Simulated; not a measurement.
# Co2Al2S2, B3LYP: a self-consistent calculation at fixed positions

Program: an electronic-structure code (development build), plane waves with its own PAW datasets. The cell is a known structure type with other elements put in, then strained and with its atoms displaced. It was generated, and needn't be a real material.

## Input

Lengths are in Å, energies in eV and positions fractional. Keys for the starting density, mixing and convergence are left out.

```yaml
crystal:
  lattice:
    - [4.490474, 0.000886, -0.000949]
    - [0.001064, 5.396368, 0.00422]
    - [-0.000703, 0.002602, 3.326135]
  atoms:
    - { symbol: Co, position: [0.274102, 0.99211, 0.965998], spin: 3.0 }
    - { symbol: Co, position: [0.728473, 0.528179, 0.576951], spin: 3.0 }
    - { symbol: Al, position: [0.09731, 0.350132, 0.034322], spin: 0.0 }
    - { symbol: Al, position: [0.968289, 0.883881, 0.530776], spin: 0.0 }
    - { symbol: S, position: [0.471297, 0.610726, 0.958316], spin: 0.0 }
    - { symbol: S, position: [0.556625, 0.123348, 0.584853], spin: 0.0 }
kpoints:
  mp_grid: { grid: [4, 4, 5], shift: [0, 0, 0] }
magnetization:
  spin_polarized: true
scf:
  occupations: { method: fermi_dirac }
hamiltonian:
  pseudopotentials: { kind: paw }
  xc: b3lyp
basis:
  ecutwfc: 420
```

## Result

- Free energy: -13156.4384 eV per cell, -2192.7397 eV per atom (its zero depends on the PAW datasets)
- Energy extrapolated to zero smearing: -13156.4260 eV per cell
- Valence electrons: 52
- k-points at the start of the run: 42
- Spin: collinear
- Total spin moment of the cell: about 1.8 μB

Electrons near each atom are the smooth valence density's integral over a sphere (radii in Å: Co 1.39, Al 1.40, S 1.32). The spheres may overlap, only waves up to 11 Å⁻¹ are summed, and the values aren't ionic charges. The spin moments are the program's own, from other spheres that don't overlap.

| Atom | Electrons | Spin moment, μB |
|---|---|---|
| Co 1 | 17.84 | 0.86 |
| Co 2 | 17.81 | 0.66 |
| Al 3 | 2.60 | -0.01 |
| Al 4 | 2.77 | 0.00 |
| S 5 | 6.39 | -0.01 |
| S 6 | 5.90 | 0.09 |

Long-wave Fourier components of the smooth valence density, as its integral over the cell times exp(-iG·r), in electrons:

| h k l | d, Å | Re | Im |
|---|---|---|---|
| 0 1 0 | 5.396 | 0.31 | 2.95 |
| 1 0 0 | 4.490 | -9.50 | 0.17 |
| 1 1 0 | 3.452 | -0.79 | -25.2 |
| 1 -1 0 | 3.451 | 1.41 | -24.5 |
| 0 0 1 | 3.326 | 1.63 | 11.5 |
| 0 1 1 | 2.833 | 18.2 | -1.61 |
| 0 1 -1 | 2.829 | 19.9 | 3.46 |
| 0 2 0 | 2.698 | 23.5 | -6.82 |
| 1 0 -1 | 2.673 | 2.67 | -20.7 |
| 1 0 1 | 2.672 | -3.95 | -25.9 |
| 1 -1 -1 | 2.397 | -10.2 | -0.09 |
| 1 1 1 | 2.396 | 8.20 | -3.57 |
| 1 1 -1 | 2.394 | -5.88 | -2.69 |
| 1 -1 1 | 2.393 | 4.48 | 1.31 |

This state isn't known to be the ground state. A hybrid can settle in a wrong state on a partly filled d or f shell, so these values are doubtful.
